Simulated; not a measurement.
# CBr4, a composed functional: a self-consistent calculation at fixed positions

Program: an electronic-structure code (development build), plane waves with its own PAW datasets. The system is an isolated atom, molecule or cluster in a periodic box.

## Input

Lengths are in Å, energies in eV and positions fractional. Keys for the starting density, mixing and convergence are left out.

```yaml
crystal:
  lattice:
    - [12.971039, 0.0, 0.0]
    - [0.0, 13.108031, 0.0]
    - [0.0, 0.0, 12.625641]
  atoms:
    - { symbol: C, position: [0.51317541, 0.482866209, 0.498189849] }
    - { symbol: Br, position: [0.616668663, 0.490109152, 0.60618192] }
    - { symbol: Br, position: [0.494994847, 0.620674859, 0.421184746] }
    - { symbol: Br, position: [0.383331337, 0.449631382, 0.557032421] }
    - { symbol: Br, position: [0.549526267, 0.379325141, 0.39381808] }
kpoints:
  mp_grid: { grid: [1, 1, 1], shift: [0.0, 0.0, 0.0] }
magnetization:
  spin_polarized: false
scf:
  occupations: { method: fermi_dirac }
  lower_state_search: "off"
hamiltonian:
  pseudopotentials: { kind: paw }
  xc: { exchange: r2scan, correlation: pbesol }
basis:
  ecutwfc: 500
```

## Result

- Free energy: -11447.3834 eV per cell, -2289.4767 eV per atom (its zero depends on the PAW datasets)
- Energy extrapolated to zero smearing: -11447.3834 eV per cell
- Valence electrons: 32
- k-points at the start of the run: 1
- Spin: not polarised

Electrons near each atom are the smooth valence density's integral over a sphere (radii in Å: C 1.06, Br 1.40). The spheres may overlap, only waves up to 11 Å⁻¹ are summed, and the values aren't ionic charges.

| Atom | Electrons |
|---|---|
| C 1 | 3.81 |
| Br 2 | 6.21 |
| Br 3 | 6.08 |
| Br 4 | 6.25 |
| Br 5 | 6.18 |

Long-wave Fourier components of the smooth valence density, as its integral over the cell times exp(-iG·r), in electrons:

| h k l | d, Å | Re | Im |
|---|---|---|---|
| 0 1 0 | 13.108 | -26.5 | -2.86 |
| 1 0 0 | 12.971 | -26.8 | 2.14 |
| 0 0 1 | 12.626 | -26.4 | -0.91 |
| 1 1 0 | 9.220 | 22.3 | 0.17 |
| 1 -1 0 | 9.220 | 21.5 | -3.70 |
| 0 1 1 | 9.093 | 22.2 | 1.26 |
| 0 1 -1 | 9.093 | 21.6 | 2.97 |
| 1 0 1 | 9.047 | 22.1 | 1.14 |
| 1 0 -1 | 9.047 | 22.1 | -3.22 |
| 1 1 1 | 7.446 | -18.2 | -2.09 |
| 1 1 -1 | 7.446 | -18.5 | 1.01 |
| 1 -1 1 | 7.446 | -17.4 | 2.80 |
| 1 -1 -1 | 7.446 | -18.5 | 1.54 |
| 0 2 0 | 6.554 | 14.3 | 4.77 |

This state isn't known to be the ground state.
